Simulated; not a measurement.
# Os6Si6La3, r2SCAN: a self-consistent calculation at fixed positions

Program: an electronic-structure code (development build), plane waves with its own PAW datasets. The cell is a slab in vacuum. It was generated, and needn't be a real material.

## Input

Lengths are in Å, energies in eV and positions fractional. Keys for the starting density, mixing and convergence are left out.

```yaml
crystal:
  lattice:
    - [4.231813, 0.0, 0.0]
    - [-1.666354, -8.085786, 0.0]
    - [0.0, 0.0, 23.5155954]
  atoms:
    - { symbol: Os, position: [0.269888, 0.594915, 0.36146225] }
    - { symbol: Os, position: [0.517208, 0.008195, 0.47327109] }
    - { symbol: Os, position: [0.763501, 0.406972, 0.58633862] }
    - { symbol: Os, position: [0.923482, 0.811306, 0.41286945] }
    - { symbol: Os, position: [0.174404, 0.219148, 0.52935579] }
    - { symbol: Os, position: [0.364212, 0.624165, 0.63853775] }
    - { symbol: Si, position: [0.457232, 0.902676, 0.36991418] }
    - { symbol: Si, position: [0.705756, 0.30698, 0.48775223] }
    - { symbol: Si, position: [0.932456, 0.71745, 0.60080165] }
    - { symbol: Si, position: [0.786604, 0.50761, 0.39631875] }
    - { symbol: Si, position: [0.992307, 0.911134, 0.51558919] }
    - { symbol: Si, position: [0.204173, 0.334843, 0.62672711] }
    - { symbol: La, position: [0.10706, 0.212538, 0.38455832] }
    - { symbol: La, position: [0.308929, 0.618611, 0.49620005] }
    - { symbol: La, position: [0.569019, 0.017129, 0.61191009] }
kpoints:
  mp_grid: { grid: [4, 3, 1], shift: [0.5, 0.5, 0.0] }
magnetization:
  spin_polarized: false
scf:
  occupations: { method: fermi_dirac, width: 0.0151 }
  lower_state_search: "off"
hamiltonian:
  pseudopotentials: { kind: paw }
  xc: r2scan
efield:
  axis: 3
  dipole_correction: true
  amplitude: -0.002
basis:
  ecutwfc: 500
```

## Result

- Free energy: -91015.7804 eV per cell, -6067.7187 eV per atom (its zero depends on the PAW datasets)
- Energy extrapolated to zero smearing: -91015.7800 eV per cell
- Valence electrons: 153
- k-points at the start of the run: 6
- Spin: not polarised

Electrons near each atom are the smooth valence density's integral over a sphere (radii in Å: Os 1.40, Si 1.40, La 1.40). The spheres may overlap, only waves up to 11 Å⁻¹ are summed, and the values aren't ionic charges.

| Atom | Electrons |
|---|---|
| Os 1 | 14.94 |
| Os 2 | 14.96 |
| Os 3 | 15.02 |
| Os 4 | 14.93 |
| Os 5 | 15.01 |
| Os 6 | 14.87 |
| Si 7 | 3.57 |
| Si 8 | 3.86 |
| Si 9 | 3.72 |
| Si 10 | 3.88 |
| Si 11 | 3.79 |
| Si 12 | 3.90 |
| La 13 | 8.16 |
| La 14 | 8.22 |
| La 15 | 8.17 |

Long-wave Fourier components of the smooth valence density, as its integral over the cell times exp(-iG·r), in electrons:

| h k l | d, Å | Re | Im |
|---|---|---|---|
| 0 0 1 | 23.516 | -125 | -0.28 |
| 0 0 2 | 11.758 | 60.0 | 0.02 |
| 0 1 0 | 8.086 | -8.82 | 6.50 |
| 0 0 3 | 7.838 | 3.31 | 0.73 |
| 0 1 1 | 7.646 | 10.5 | -7.74 |
| 0 1 -1 | 7.646 | -6.13 | 5.18 |
| 0 1 2 | 6.662 | -2.90 | 1.45 |
| 0 1 -2 | 6.662 | 27.6 | -21.7 |
| 0 0 4 | 5.879 | -33.3 | -1.42 |
| 0 1 3 | 5.628 | -3.88 | 4.23 |
| 0 1 -3 | 5.628 | -42.9 | 33.1 |
| 0 1 4 | 4.755 | 2.78 | -3.41 |
| 0 1 -4 | 4.755 | 43.0 | -32.5 |
| 0 0 5 | 4.703 | 25.4 | 1.46 |

This state isn't known to be the ground state.
